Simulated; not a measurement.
# Sm2P4In2, PBE: a self-consistent calculation at fixed positions

Program: an electronic-structure code (development build), plane waves with its own PAW datasets. The cell is a known structure type with other elements put in, at an estimated volume. It was generated, and needn't be a real material.

## Input

Lengths are in Å, energies in eV and positions fractional. Keys for the starting density, mixing and convergence are left out.

```yaml
crystal:
  lattice:
    - [0.0, 4.005706, 0.0]
    - [4.005706, 0.0, 0.0]
    - [2.002853, 2.002853, -10.137388]
  atoms:
    - { symbol: Sm, position: [0.117, 0.117, 0.766] }
    - { symbol: Sm, position: [0.883, 0.883, 0.234] }
    - { symbol: P, position: [0.342, 0.342, 0.316] }
    - { symbol: P, position: [0.658, 0.658, 0.684] }
    - { symbol: In, position: [0.75, 0.25, 0.5] }
    - { symbol: In, position: [0.25, 0.75, 0.5] }
    - { symbol: P, position: [0.5, 0.0, 0.0] }
    - { symbol: P, position: [0.0, 0.5, 0.0] }
kpoints:
  mp_grid: { grid: [5, 5, 2], shift: [0.0, 0.0, 0.5] }
magnetization:
  spin_polarized: false
scf:
  occupations: { method: fermi_dirac, width: 0.0714 }
  lower_state_search: "off"
hamiltonian:
  pseudopotentials: { kind: paw }
  xc: pbe
basis:
  ecutwfc: 420
```

## Result

- Free energy: -30701.1841 eV per cell, -3837.6480 eV per atom (its zero depends on the PAW datasets)
- Energy extrapolated to zero smearing: -30700.7714 eV per cell
- Valence electrons: 78
- k-points at the start of the run: 15
- Spin: not polarised

Electrons near each atom are the smooth valence density's integral over a sphere (radii in Å: Sm 1.40, P 1.39, In 1.40). The spheres may overlap, only waves up to 11 Å⁻¹ are summed, and the values aren't ionic charges.

| Atom | Electrons |
|---|---|
| Sm 1 | 13.75 |
| Sm 2 | 13.75 |
| P 3 | 4.54 |
| P 4 | 4.54 |
| In 5 | 11.73 |
| In 6 | 11.73 |
| P 7 | 4.17 |
| P 8 | 4.17 |

Long-wave Fourier components of the smooth valence density, as its integral over the cell times exp(-iG·r), in electrons:

| h k l | d, Å | Re | Im |
|---|---|---|---|
| 0 0 1 | 10.137 | -16.0 | 0.00 |
| 0 0 2 | 5.069 | -1.39 | 0.00 |
| 0 1 0 | 3.930 | 12.9 | 0.00 |
| 0 1 1 | 3.930 | 12.9 | 0.00 |
| 1 0 0 | 3.930 | 12.9 | 0.00 |
| 1 0 1 | 3.930 | 12.9 | 0.00 |
| 0 1 2 | 3.446 | -7.08 | 0.00 |
| 0 1 -1 | 3.446 | -7.08 | 0.00 |
| 1 0 2 | 3.446 | -7.08 | 0.00 |
| 1 0 -1 | 3.446 | -7.08 | 0.00 |
| 0 0 3 | 3.379 | -13.8 | 0.00 |
| 0 1 3 | 2.850 | -14.9 | 0.00 |
| 0 1 -2 | 2.850 | -14.9 | 0.00 |
| 1 0 3 | 2.850 | -14.9 | 0.00 |

This state isn't known to be the ground state.
